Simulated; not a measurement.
# TaCuN2, PBE: a self-consistent calculation at fixed positions

Program: an electronic-structure code (development build), plane waves with its own PAW datasets. The cell matches entry 4030363 of the Crystallography Open Database, at 0.996 times its volume per atom.

## Input

Lengths are in Å, energies in eV and positions fractional. Keys for the starting density, mixing and convergence are left out.

```yaml
crystal:
  lattice:
    - [3.13211, 0.0, 0.0]
    - [-1.566055, 2.712491, 0.0]
    - [0.0, -1.808324, 5.805459]
  atoms:
    - { symbol: Ta, position: [0.5, 0.0, 0.5] }
    - { symbol: Cu, position: [0.0, 0.0, 0.0] }
    - { symbol: "N", position: [0.119, 0.238, 0.357] }
    - { symbol: "N", position: [0.881, 0.762, 0.643] }
kpoints:
  mp_grid: { grid: [7, 7, 3], shift: [0.0, 0.0, 0.5] }
magnetization:
  spin_polarized: false
scf:
  occupations: { method: fermi_dirac }
  lower_state_search: "off"
hamiltonian:
  pseudopotentials: { kind: paw }
  xc: pbe
basis:
  ecutwfc: 420
```

## Result

- Free energy: -17325.9699 eV per cell, -4331.4925 eV per atom (its zero depends on the PAW datasets)
- Energy extrapolated to zero smearing: -17325.9696 eV per cell
- Valence electrons: 42
- k-points at the start of the run: 44
- Spin: not polarised

Electrons near each atom are the smooth valence density's integral over a sphere (radii in Å: Ta 1.40, Cu 1.40, N 1.02). The spheres may overlap, only waves up to 11 Å⁻¹ are summed, and the values aren't ionic charges.

| Atom | Electrons |
|---|---|
| Ta 1 | 12.23 |
| Cu 2 | 18.36 |
| N 3 | 5.22 |
| N 4 | 5.22 |

Long-wave Fourier components of the smooth valence density, as its integral over the cell times exp(-iG·r), in electrons:

| h k l | d, Å | Re | Im |
|---|---|---|---|
| 0 0 1 | 5.806 | 1.33 | 0.00 |
| 0 0 2 | 2.903 | 19.1 | 0.00 |
| 0 1 -1 | 2.680 | 12.8 | 0.00 |
| 1 0 0 | 2.680 | 12.8 | 0.00 |
| 1 -1 0 | 2.680 | 12.8 | 0.00 |
| 0 1 0 | 2.590 | 19.3 | 0.00 |
| 1 0 -1 | 2.590 | 19.3 | 0.00 |
| 1 -1 1 | 2.590 | 19.3 | 0.00 |
| 0 1 -2 | 2.302 | 11.9 | 0.00 |
| 1 0 1 | 2.302 | 11.9 | 0.00 |
| 1 -1 -1 | 2.302 | 11.9 | 0.00 |
| 0 1 1 | 2.140 | 4.05 | 0.00 |
| 1 0 -2 | 2.140 | 4.05 | 0.00 |
| 1 -1 2 | 2.140 | 4.05 | 0.00 |

This state isn't known to be the ground state.
